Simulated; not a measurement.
# Au4Pr2, a composed functional: a self-consistent calculation at fixed positions

Program: an electronic-structure code (development build), plane waves with its own PAW datasets. The cell matches entry 1510458 of the Crystallography Open Database, at 1.044 times its volume per atom.

## Input

Lengths are in Å, energies in eV and positions fractional. Keys for the starting density, mixing and convergence are left out.

```yaml
crystal:
  lattice:
    - [-2.36949798, 3.57047641, 4.1476358]
    - [2.36949798, -3.57047641, 4.1476358]
    - [2.36949798, 3.57047641, -4.1476358]
  atoms:
    - { symbol: Au, position: [0.216, 0.165, 0.051] }
    - { symbol: Au, position: [0.614, 0.165, 0.449] }
    - { symbol: Au, position: [0.784, 0.835, 0.949] }
    - { symbol: Au, position: [0.386, 0.835, 0.551] }
    - { symbol: Pr, position: [0.788, 0.538, 0.25] }
    - { symbol: Pr, position: [0.212, 0.462, 0.75] }
kpoints:
  mp_grid: { grid: [4, 5, 5], shift: [0.0, 0.0, 0.5] }
magnetization:
  spin_polarized: false
scf:
  occupations: { method: fermi_dirac }
  lower_state_search: standard
hamiltonian:
  pseudopotentials: { kind: paw }
  xc: { exchange: r2scan, correlation: pbe }
basis:
  ecutwfc: 500
```

## Result

- Free energy: -66543.7881 eV per cell, -11090.6313 eV per atom (its zero depends on the PAW datasets)
- Energy extrapolated to zero smearing: -66543.4252 eV per cell
- Valence electrons: 102
- k-points at the start of the run: 51
- Spin: not polarised

Electrons near each atom are the smooth valence density's integral over a sphere (radii in Å: Au 1.40, Pr 1.40). The spheres may overlap, only waves up to 11 Å⁻¹ are summed, and the values aren't ionic charges.

| Atom | Electrons |
|---|---|
| Au 1 | 17.93 |
| Au 2 | 17.93 |
| Au 3 | 17.93 |
| Au 4 | 17.93 |
| Pr 5 | 10.32 |
| Pr 6 | 10.32 |

Long-wave Fourier components of the smooth valence density, as its integral over the cell times exp(-iG·r), in electrons:

| h k l | d, Å | Re | Im |
|---|---|---|---|
| 0 1 -1 | 5.412 | 13.1 | 0.00 |
| 1 0 0 | 5.412 | -13.1 | 0.00 |
| 1 1 -1 | 4.148 | -14.0 | 0.00 |
| 0 1 0 | 4.115 | 14.3 | 0.00 |
| 1 0 -1 | 4.115 | 14.3 | 0.00 |
| 1 -1 1 | 3.571 | 29.4 | 0.00 |
| 2 0 -1 | 2.860 | -17.1 | 0.00 |
| 0 2 -1 | 2.860 | 17.1 | 0.00 |
| 1 1 0 | 2.860 | -17.1 | 0.00 |
| 1 1 -2 | 2.860 | 17.1 | 0.00 |
| 0 2 -2 | 2.706 | -24.9 | 0.00 |
| 2 0 0 | 2.706 | -24.9 | 0.00 |
| 0 1 -2 | 2.697 | 26.5 | 0.00 |
| 1 0 1 | 2.697 | 26.5 | 0.00 |

This state isn't known to be the ground state.
